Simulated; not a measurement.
# Tb4In2Pd4, PBE: a self-consistent calculation at fixed positions

Program: an electronic-structure code (development build), plane waves with its own PAW datasets. The cell is a known structure type with other elements put in, then strained and with its atoms displaced. It was generated, and needn't be a real material.

## Input

Lengths are in Å, energies in eV and positions fractional. Keys for the starting density, mixing and convergence are left out.

```yaml
crystal:
  lattice:
    - [7.517609, -0.000564, 0.120576]
    - [-0.000564, 6.99112, -0.258466]
    - [0.068904, -0.147702, 4.170907]
  atoms:
    - { symbol: Tb, position: [0.184503, 0.680715, 0.48585] }
    - { symbol: Tb, position: [0.33138, 0.181455, 0.510625] }
    - { symbol: Tb, position: [0.828546, 0.324671, 0.504324] }
    - { symbol: Tb, position: [0.676694, 0.817852, 0.510349] }
    - { symbol: In, position: [0.000219, 0.002301, 0.99855] }
    - { symbol: In, position: [0.506475, 0.506454, 0.009348] }
    - { symbol: Pd, position: [0.382644, 0.87855, 0.991839] }
    - { symbol: Pd, position: [0.115038, 0.374957, 0.006893] }
    - { symbol: Pd, position: [0.629923, 0.121701, 0.982635] }
    - { symbol: Pd, position: [0.863601, 0.621001, 0.995199] }
kpoints:
  mp_grid: { grid: [3, 3, 4], shift: [0.5, 0.5, 0.0] }
magnetization:
  spin_polarized: false
scf:
  occupations: { method: fermi_dirac }
  lower_state_search: "off"
hamiltonian:
  pseudopotentials: { kind: paw }
  xc: pbe
basis:
  ecutwfc: 420
```

## Result

- Free energy: -78849.1295 eV per cell, -7884.9130 eV per atom (its zero depends on the PAW datasets)
- Energy extrapolated to zero smearing: -78847.4600 eV per cell
- Valence electrons: 174
- k-points at the start of the run: 19
- Spin: not polarised

Electrons near each atom are the smooth valence density's integral over a sphere (radii in Å: Tb 1.40, In 1.40, Pd 1.40). The spheres may overlap, only waves up to 11 Å⁻¹ are summed, and the values aren't ionic charges.

| Atom | Electrons |
|---|---|
| Tb 1 | 16.90 |
| Tb 2 | 16.90 |
| Tb 3 | 16.93 |
| Tb 4 | 16.95 |
| In 5 | 11.54 |
| In 6 | 11.57 |
| Pd 7 | 17.44 |
| Pd 8 | 17.42 |
| Pd 9 | 17.43 |
| Pd 10 | 17.44 |

Long-wave Fourier components of the smooth valence density, as its integral over the cell times exp(-iG·r), in electrons:

| h k l | d, Å | Re | Im |
|---|---|---|---|
| 1 0 0 | 7.515 | -1.37 | 2.78 |
| 0 1 0 | 6.978 | -0.51 | 0.27 |
| 1 1 0 | 5.117 | -22.4 | -3.85 |
| 1 -1 0 | 5.109 | -22.0 | 1.55 |
| 0 0 1 | 4.161 | 19.1 | 2.63 |
| 2 0 0 | 3.757 | -13.7 | 1.31 |
| 0 1 -1 | 3.693 | -0.59 | -3.52 |
| 1 0 1 | 3.692 | -2.09 | 0.22 |
| 1 0 -1 | 3.591 | 3.25 | 4.57 |
| 0 2 0 | 3.489 | -14.1 | -0.45 |
| 0 1 1 | 3.465 | 1.92 | 3.07 |
| 1 -1 1 | 3.352 | 1.88 | 0.27 |
| 2 1 0 | 3.310 | 3.16 | -3.38 |
| 2 -1 0 | 3.306 | -0.38 | 3.22 |

This state isn't known to be the ground state.
